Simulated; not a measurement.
# La3Br3Ga, r2SCAN: a self-consistent calculation at fixed positions

Program: an electronic-structure code (development build), plane waves with its own PAW datasets. The cell is strained, with displaced atoms. It was generated, and needn't be a real material.

## Input

Lengths are in Å, energies in eV and positions fractional. Keys for the starting density, mixing and convergence are left out.

```yaml
crystal:
  lattice:
    - [5.96907, 0.212942, 0.079005]
    - [0.212942, 6.07385, -0.071867]
    - [0.079005, -0.071867, 6.154208]
  atoms:
    - { symbol: La, position: [0.511893, 0.480594, 0.006805] }
    - { symbol: La, position: [0.012743, 0.497656, 0.561014] }
    - { symbol: La, position: [0.5073, 0.988177, 0.514635] }
    - { symbol: Br, position: [0.502384, 0.035173, 0.024007] }
    - { symbol: Br, position: [0.957815, 0.476139, 0.966694] }
    - { symbol: Br, position: [0.960958, 0.06847, 0.500599] }
    - { symbol: Ga, position: [0.45899, 0.464772, 0.465382] }
kpoints:
  mp_grid: { grid: [3, 3, 3], shift: [0.5, 0.5, 0.5] }
magnetization:
  spin_polarized: false
scf:
  occupations: { method: fermi_dirac, width: 0.0109 }
  lower_state_search: "off"
hamiltonian:
  pseudopotentials: { kind: paw }
  xc: r2scan
basis:
  ecutwfc: 500
```

## Result

- Free energy: -30970.9888 eV per cell, -4424.4270 eV per atom (its zero depends on the PAW datasets)
- Energy extrapolated to zero smearing: -30970.9871 eV per cell
- Valence electrons: 67
- k-points at the start of the run: 14
- Spin: not polarised

Electrons near each atom are the smooth valence density's integral over a sphere (radii in Å: La 1.40, Br 1.40, Ga 1.40). The spheres may overlap, only waves up to 11 Å⁻¹ are summed, and the values aren't ionic charges.

| Atom | Electrons |
|---|---|
| La 1 | 8.30 |
| La 2 | 8.42 |
| La 3 | 8.23 |
| Br 4 | 6.23 |
| Br 5 | 6.38 |
| Br 6 | 6.27 |
| Ga 7 | 12.26 |

Long-wave Fourier components of the smooth valence density, as its integral over the cell times exp(-iG·r), in electrons:

| h k l | d, Å | Re | Im |
|---|---|---|---|
| 0 0 1 | 6.151 | -13.9 | 1.29 |
| 0 1 0 | 6.061 | -14.9 | -7.63 |
| 1 0 0 | 5.956 | -14.5 | 0.20 |
| 1 1 0 | 4.408 | -0.88 | 3.95 |
| 0 1 -1 | 4.372 | 0.04 | 2.37 |
| 1 0 1 | 4.339 | -0.90 | 9.56 |
| 0 1 1 | 4.264 | -0.86 | 0.52 |
| 1 0 -1 | 4.222 | 0.54 | -2.38 |
| 1 -1 0 | 4.105 | -0.55 | 1.85 |
| 1 1 1 | 3.587 | -2.90 | -9.14 |
| 1 1 -1 | 3.579 | -5.64 | 0.40 |
| 1 -1 1 | 3.472 | -5.30 | -10.8 |
| 1 -1 -1 | 3.360 | -4.86 | -0.88 |
| 0 0 2 | 3.076 | 28.1 | 0.17 |

This state isn't known to be the ground state.
